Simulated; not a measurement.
# Mn2V2As2Sb4Pr2Pd2, r2SCAN: a self-consistent calculation at fixed positions

Program: an electronic-structure code (development build), plane waves with its own PAW datasets. The cell is a stack of two films. It was generated, and needn't be a real material.

## Input

Lengths are in Å, energies in eV and positions fractional. Keys for the starting density, mixing and convergence are left out.

```yaml
crystal:
  lattice:
    - [4.074214, -0.021506, -0.026053]
    - [-0.021506, 4.097627, -0.051875]
    - [-0.110835, -0.220684, 17.138736]
  atoms:
    - { symbol: Mn, position: [0.872725, 0.707302, 0.263466] }
    - { symbol: Mn, position: [0.357565, 0.195392, 0.041821] }
    - { symbol: V, position: [0.882431, 0.209733, 0.154934] }
    - { symbol: V, position: [0.360534, 0.736068, 0.153328] }
    - { symbol: As, position: [0.845767, 0.725594, 0.073759] }
    - { symbol: As, position: [0.34046, 0.224357, 0.234169] }
    - { symbol: Sb, position: [0.652798, 0.196305, 0.757924] }
    - { symbol: Sb, position: [0.135892, 0.700071, 0.747263] }
    - { symbol: Sb, position: [0.137998, 0.218916, 0.850376] }
    - { symbol: Sb, position: [0.653017, 0.713364, 0.643314] }
    - { symbol: Pr, position: [0.140585, 0.208314, 0.592312] }
    - { symbol: Pr, position: [0.655693, 0.697482, 0.918623] }
    - { symbol: Pd, position: [0.661186, 0.207444, 0.415492] }
    - { symbol: Pd, position: [0.13535, 0.702965, 0.419095] }
kpoints:
  mp_grid: { grid: [5, 5, 1], shift: [0.5, 0.0, 0.0] }
magnetization:
  spin_polarized: false
scf:
  occupations: { method: fermi_dirac }
  lower_state_search: standard
hamiltonian:
  pseudopotentials: { kind: paw }
  xc: r2scan
basis:
  ecutwfc: 500
```

## Result

- Free energy: -77224.0255 eV per cell, -5516.0018 eV per atom (its zero depends on the PAW datasets)
- Energy extrapolated to zero smearing: -77223.5704 eV per cell
- Valence electrons: 208
- k-points at the start of the run: 13
- Spin: not polarised

Electrons near each atom are the smooth valence density's integral over a sphere (radii in Å: Mn 1.40, V 1.40, As 1.40, Sb 1.40, Pr 1.40, Pd 1.40). The spheres may overlap, only waves up to 11 Å⁻¹ are summed, and the values aren't ionic charges.

| Atom | Electrons |
|---|---|
| Mn 1 | 14.08 |
| Mn 2 | 14.18 |
| V 3 | 12.50 |
| V 4 | 12.46 |
| As 5 | 14.48 |
| As 6 | 14.35 |
| Sb 7 | 13.63 |
| Sb 8 | 13.60 |
| Sb 9 | 13.67 |
| Sb 10 | 13.58 |
| Pr 11 | 10.49 |
| Pr 12 | 10.56 |
| Pd 13 | 17.00 |
| Pd 14 | 17.03 |

Long-wave Fourier components of the smooth valence density, as its integral over the cell times exp(-iG·r), in electrons:

| h k l | d, Å | Re | Im |
|---|---|---|---|
| 0 0 1 | 17.134 | 11.9 | -12.8 |
| 0 0 2 | 8.567 | -22.9 | -12.4 |
| 0 0 3 | 5.711 | -10.8 | -29.9 |
| 0 0 4 | 4.283 | -10.4 | 15.7 |
| 0 1 0 | 4.096 | 1.57 | 0.33 |
| 1 0 0 | 4.074 | 6.34 | 1.32 |
| 0 1 -1 | 4.008 | 0.40 | -3.02 |
| 1 0 -1 | 3.975 | -3.97 | -0.62 |
| 0 1 1 | 3.961 | 6.01 | -3.76 |
| 1 0 1 | 3.952 | -4.20 | -5.41 |
| 0 1 -2 | 3.733 | -6.88 | 1.48 |
| 1 0 -2 | 3.698 | -7.53 | -5.03 |
| 1 0 2 | 3.660 | -3.65 | 5.55 |
| 0 1 2 | 3.659 | 10.7 | -2.90 |

This state isn't known to be the ground state.
